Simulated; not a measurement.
# Al2H2O8, r2SCAN: a self-consistent calculation at fixed positions

Program: an electronic-structure code (development build), plane waves with its own PAW datasets. The cell is a known structure type with other elements put in, then strained and with its atoms displaced. It was generated, and needn't be a real material.

## Input

Lengths are in Å, energies in eV and positions fractional. Keys for the starting density, mixing and convergence are left out.

```yaml
crystal:
  lattice:
    - [4.197795, 2.630618, 0.015845]
    - [4.23968, -2.697201, 0.010128]
    - [0.15582, -0.005879, -4.33109]
  atoms:
    - { symbol: Al, position: [0.24582, 0.263242, 0.547326] }
    - { symbol: Al, position: [0.728702, 0.72554, 0.493098] }
    - { symbol: H, position: [0.78142, 0.209192, 0.96484] }
    - { symbol: H, position: [0.236044, 0.809235, 0.016904] }
    - { symbol: O, position: [0.359005, 0.941384, 0.723049] }
    - { symbol: O, position: [0.10161, 0.58846, 0.261546] }
    - { symbol: O, position: [0.594555, 0.083546, 0.324476] }
    - { symbol: O, position: [0.88553, 0.376287, 0.715718] }
    - { symbol: O, position: [0.112467, 0.094673, 0.204986] }
    - { symbol: O, position: [0.937479, 0.86043, 0.773359] }
    - { symbol: O, position: [0.436618, 0.382655, 0.810722] }
    - { symbol: O, position: [0.585703, 0.598976, 0.157035] }
kpoints:
  mp_grid: { grid: [4, 4, 4], shift: [0.0, 0.5, 0.0] }
magnetization:
  spin_polarized: false
scf:
  occupations: { method: fermi_dirac }
  lower_state_search: "off"
hamiltonian:
  pseudopotentials: { kind: paw }
  xc: r2scan
basis:
  ecutwfc: 500
```

## Result

- Free energy: -5640.5247 eV per cell, -470.0437 eV per atom (its zero depends on the PAW datasets)
- Energy extrapolated to zero smearing: -5640.3127 eV per cell
- Valence electrons: 56
- k-points at the start of the run: 32
- Spin: not polarised

Electrons near each atom are the smooth valence density's integral over a sphere (radii in Å: Al 1.40, H 0.66, O 0.95). The spheres may overlap, only waves up to 11 Å⁻¹ are summed, and the values aren't ionic charges.

| Atom | Electrons |
|---|---|
| Al 1 | 5.31 |
| Al 2 | 4.16 |
| H 3 | 0.35 |
| H 4 | 0.39 |
| O 5 | 5.67 |
| O 6 | 5.51 |
| O 7 | 5.60 |
| O 8 | 5.67 |
| O 9 | 5.36 |
| O 10 | 5.37 |
| O 11 | 5.42 |
| O 12 | 5.38 |

Long-wave Fourier components of the smooth valence density, as its integral over the cell times exp(-iG·r), in electrons:

| h k l | d, Å | Re | Im |
|---|---|---|---|
| 0 1 0 | 4.536 | 0.92 | -1.12 |
| 1 0 0 | 4.472 | 0.01 | -1.56 |
| 0 0 1 | 4.332 | 1.08 | 1.42 |
| 1 1 0 | 4.216 | -0.19 | -1.12 |
| 0 1 1 | 3.164 | -1.50 | 1.97 |
| 1 0 1 | 3.136 | -1.48 | -0.46 |
| 0 1 -1 | 3.103 | -4.26 | 0.83 |
| 1 0 -1 | 3.087 | 0.02 | -1.39 |
| 1 1 1 | 3.072 | 6.33 | 0.26 |
| 1 1 -1 | 2.973 | 4.16 | -3.68 |
| 1 -1 0 | 2.664 | -0.53 | -4.48 |
| 1 2 0 | 2.502 | -3.67 | -1.15 |
| 2 1 0 | 2.470 | -0.86 | 0.36 |
| 1 -1 -1 | 2.271 | 2.54 | -0.46 |

This state isn't known to be the ground state.
